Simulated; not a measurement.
# I2La2, r2SCAN: a self-consistent calculation at fixed positions

Program: an electronic-structure code (development build), plane waves with its own PAW datasets. The cell is a crystal's, with a point defect. It was generated, and needn't be a real material.

## Input

Lengths are in Å, energies in eV and positions fractional. Keys for the starting density, mixing and convergence are left out.

```yaml
crystal:
  lattice:
    - [3.916881, -0.015469, 0.022581]
    - [-1.971837, 3.335528, 0.031886]
    - [0.055815, 0.123232, 9.625035]
  atoms:
    - { symbol: I, position: [0.330627, 0.654492, 0.24531] }
    - { symbol: La, position: [0.655605, 0.309942, 0.750574] }
    - { symbol: La, position: [0.002786, 0.030484, 0.000576] }
    - { symbol: I, position: [0.970881, 0.976638, 0.493248] }
kpoints:
  mp_grid: { grid: [5, 5, 2], shift: [0.5, 0.0, 0.5] }
magnetization:
  spin_polarized: false
scf:
  occupations: { method: fermi_dirac }
  lower_state_search: "off"
hamiltonian:
  pseudopotentials: { kind: paw }
  xc: r2scan
basis:
  ecutwfc: 500
```

## Result

- Free energy: -27588.1209 eV per cell, -6897.0302 eV per atom (its zero depends on the PAW datasets)
- Energy extrapolated to zero smearing: -27588.0676 eV per cell
- Valence electrons: 56
- k-points at the start of the run: 25
- Spin: not polarised

Electrons near each atom are the smooth valence density's integral over a sphere (radii in Å: I 1.40, La 1.40). The spheres may overlap, only waves up to 11 Å⁻¹ are summed, and the values aren't ionic charges.

| Atom | Electrons |
|---|---|
| I 1 | 15.19 |
| La 2 | 8.32 |
| La 3 | 8.33 |
| I 4 | 15.18 |

Long-wave Fourier components of the smooth valence density, as its integral over the cell times exp(-iG·r), in electrons:

| h k l | d, Å | Re | Im |
|---|---|---|---|
| 0 0 1 | 9.622 | -5.73 | -6.95 |
| 0 0 2 | 4.811 | 0.02 | 0.40 |
| 1 -1 0 | 3.387 | 8.16 | 7.30 |
| 1 0 0 | 3.363 | 7.61 | -3.86 |
| 0 1 0 | 3.327 | 7.55 | 5.52 |
| 0 0 3 | 3.207 | -7.42 | 5.00 |
| 1 -1 -1 | 3.198 | -19.7 | -1.14 |
| 1 0 1 | 3.198 | -19.2 | -0.06 |
| 1 -1 1 | 3.192 | 6.62 | 2.57 |
| 0 1 1 | 3.170 | 6.33 | 1.91 |
| 1 0 -1 | 3.152 | 6.42 | -4.63 |
| 0 1 -1 | 3.119 | -19.0 | -5.97 |
| 1 0 2 | 2.787 | 18.6 | 8.01 |
| 1 -1 -2 | 2.774 | 18.4 | -5.59 |

This state isn't known to be the ground state.
